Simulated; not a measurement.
# NP, r2SCAN: a self-consistent calculation at fixed positions

Program: an electronic-structure code (development build), plane waves with its own PAW datasets. The cell is a known structure type with other elements put in, then strained and with its atoms displaced. It was generated, and needn't be a real material.

## Input

Lengths are in Å, energies in eV and positions fractional. Keys for the starting density, mixing and convergence are left out.

```yaml
crystal:
  lattice:
    - [0.013123, 2.283364, 2.241297]
    - [2.236199, 0.050414, 2.204006]
    - [2.197157, 2.207031, 0.089456]
  atoms:
    - { symbol: "N", position: [0.973127, 0.89169, 0.04466] }
    - { symbol: P, position: [0.503708, 0.467399, 0.541576] }
kpoints:
  mp_grid: { grid: [7, 7, 7], shift: [0.5, 0.5, 0.0] }
magnetization:
  spin_polarized: false
scf:
  occupations: { method: fermi_dirac }
  lower_state_search: "off"
hamiltonian:
  pseudopotentials: { kind: paw }
  xc: r2scan
basis:
  ecutwfc: 500
```

## Result

- Free energy: -1141.8302 eV per cell, -570.9151 eV per atom (its zero depends on the PAW datasets)
- Energy extrapolated to zero smearing: -1141.8280 eV per cell
- Valence electrons: 10
- k-points at the start of the run: 172
- Spin: not polarised

Electrons near each atom are the smooth valence density's integral over a sphere (radii in Å: N 1.02, P 1.39). The spheres may overlap, only waves up to 11 Å⁻¹ are summed, and the values aren't ionic charges.

| Atom | Electrons |
|---|---|
| N 1 | 4.80 |
| P 2 | 4.62 |

Long-wave Fourier components of the smooth valence density, as its integral over the cell times exp(-iG·r), in electrons:

| h k l | d, Å | Re | Im |
|---|---|---|---|
| 1 1 1 | 2.602 | 1.37 | 1.57 |
| 1 0 0 | 2.581 | 1.76 | 0.49 |
| 0 1 0 | 2.523 | 1.22 | 1.52 |
| 0 0 1 | 2.464 | 1.73 | -0.52 |
| 1 0 1 | 2.217 | 3.01 | -0.42 |
| 0 1 1 | 2.209 | 2.84 | 0.97 |
| 1 1 0 | 2.175 | 2.09 | 1.97 |
| 2 1 1 | 1.599 | 0.78 | 0.86 |
| 1 -1 0 | 1.575 | 0.91 | -0.56 |
| 1 2 1 | 1.569 | 0.20 | 1.08 |
| 1 1 2 | 1.555 | 0.94 | 0.38 |
| 1 0 -1 | 1.531 | 0.82 | 0.43 |
| 0 1 -1 | 1.510 | 0.43 | 0.77 |
| 2 0 1 | 1.358 | 0.88 | -0.04 |

This state isn't known to be the ground state.
